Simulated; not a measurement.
# H4La2, PBE: a self-consistent calculation at fixed positions

Program: an electronic-structure code (development build), plane waves with its own PAW datasets. The cell is strained, with displaced atoms. It was generated, and needn't be a real material.

## Input

Lengths are in Å, energies in eV and positions fractional. Keys for the starting density, mixing and convergence are left out.

```yaml
crystal:
  lattice:
    - [-2.87569, 5.752534, 2.990641]
    - [2.984947, 0.036436, 3.027028]
    - [2.952117, 2.879848, 0.069266]
  atoms:
    - { symbol: H, position: [0.129114, 0.360834, 0.295877] }
    - { symbol: H, position: [0.64746, 0.940636, 0.287367] }
    - { symbol: H, position: [0.390434, 0.139487, 0.716895] }
    - { symbol: H, position: [0.897055, 0.692261, 0.720878] }
    - { symbol: La, position: [0.996323, 0.955313, 0.982486] }
    - { symbol: La, position: [0.497919, 0.410488, 0.052101] }
kpoints:
  mp_grid: { grid: [3, 5, 5], shift: [0.5, 0.5, 0.0] }
magnetization:
  spin_polarized: false
scf:
  occupations: { method: fermi_dirac }
  lower_state_search: "off"
hamiltonian:
  pseudopotentials: { kind: paw }
  xc: pbe
basis:
  ecutwfc: 420
```

## Result

- Free energy: -12566.4452 eV per cell, -2094.4075 eV per atom (its zero depends on the PAW datasets)
- Energy extrapolated to zero smearing: -12566.4079 eV per cell
- Valence electrons: 26
- k-points at the start of the run: 38
- Spin: not polarised

Electrons near each atom are the smooth valence density's integral over a sphere (radii in Å: H 0.66, La 1.40). The spheres may overlap, only waves up to 11 Å⁻¹ are summed, and the values aren't ionic charges.

| Atom | Electrons |
|---|---|
| H 1 | 0.65 |
| H 2 | 0.67 |
| H 3 | 0.66 |
| H 4 | 0.66 |
| La 5 | 8.15 |
| La 6 | 8.16 |

Long-wave Fourier components of the smooth valence density, as its integral over the cell times exp(-iG·r), in electrons:

| h k l | d, Å | Re | Im |
|---|---|---|---|
| 1 0 0 | 6.723 | 0.12 | 0.12 |
| 0 1 0 | 3.588 | 1.12 | -1.53 |
| 0 1 1 | 3.584 | -0.82 | 0.85 |
| 1 0 1 | 3.461 | 0.26 | 2.19 |
| 1 1 1 | 3.444 | 9.69 | 2.92 |
| 1 -1 0 | 3.387 | 8.78 | -3.66 |
| 2 0 0 | 3.361 | 9.54 | 0.31 |
| 0 0 1 | 3.339 | 8.29 | -0.96 |
| 1 1 0 | 2.982 | 4.31 | 4.35 |
| 1 -1 -1 | 2.940 | 4.49 | -2.70 |
| 2 0 1 | 2.869 | 4.40 | 0.17 |
| 2 1 1 | 2.722 | -0.60 | 0.84 |
| 1 0 -1 | 2.671 | 0.05 | -1.25 |
| 2 -1 0 | 2.664 | 0.63 | 0.84 |

This state isn't known to be the ground state.
